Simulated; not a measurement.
# LaSb, PBE: a self-consistent calculation at fixed positions

Program: an electronic-structure code (development build), plane waves with its own PAW datasets. The cell matches entry 9008661 of the Crystallography Open Database, at 1.018 times its volume per atom.

## Input

Lengths are in Å, energies in eV and positions fractional. Keys for the starting density, mixing and convergence are left out.

```yaml
crystal:
  lattice:
    - [0.0, 3.256274, 3.256274]
    - [3.256274, 0.0, 3.256274]
    - [3.256274, 3.256274, 0.0]
  atoms:
    - { symbol: La, position: [0.0, 0.0, 0.0] }
    - { symbol: Sb, position: [0.5, 0.5, 0.5] }
kpoints:
  mp_grid: { grid: [5, 5, 5], shift: [0.0, 0.0, 0.0] }
magnetization:
  spin_polarized: false
scf:
  occupations: { method: fermi_dirac }
  lower_state_search: "off"
hamiltonian:
  pseudopotentials: { kind: paw }
  xc: pbe
basis:
  ecutwfc: 420
```

## Result

- Free energy: -12737.1257 eV per cell, -6368.5629 eV per atom (its zero depends on the PAW datasets)
- Energy extrapolated to zero smearing: -12737.1170 eV per cell
- Valence electrons: 26
- k-points at the start of the run: 10
- Spin: not polarised

Electrons near each atom are the smooth valence density's integral over a sphere (radii in Å: La 1.40, Sb 1.40). The spheres may overlap, only waves up to 11 Å⁻¹ are summed, and the values aren't ionic charges.

| Atom | Electrons |
|---|---|
| La 1 | 8.16 |
| Sb 2 | 13.25 |

Long-wave Fourier components of the smooth valence density, as its integral over the cell times exp(-iG·r), in electrons:

| h k l | d, Å | Re | Im |
|---|---|---|---|
| 0 0 1 | 3.760 | -5.07 | 0.00 |
| 0 1 0 | 3.760 | -5.07 | 0.00 |
| 1 0 0 | 3.760 | -5.07 | 0.00 |
| 1 1 1 | 3.760 | -5.07 | 0.00 |
| 0 1 1 | 3.256 | 14.0 | 0.00 |
| 1 0 1 | 3.256 | 14.0 | 0.00 |
| 1 1 0 | 3.256 | 14.0 | 0.00 |
| 0 1 -1 | 2.303 | 9.10 | 0.00 |
| 1 0 -1 | 2.303 | 9.10 | 0.00 |
| 1 1 2 | 2.303 | 9.10 | 0.00 |
| 1 2 1 | 2.303 | 9.10 | 0.00 |
| 1 -1 0 | 2.303 | 9.10 | 0.00 |
| 2 1 1 | 2.303 | 9.10 | 0.00 |
| 0 1 2 | 1.964 | -4.28 | 0.00 |

This state isn't known to be the ground state.
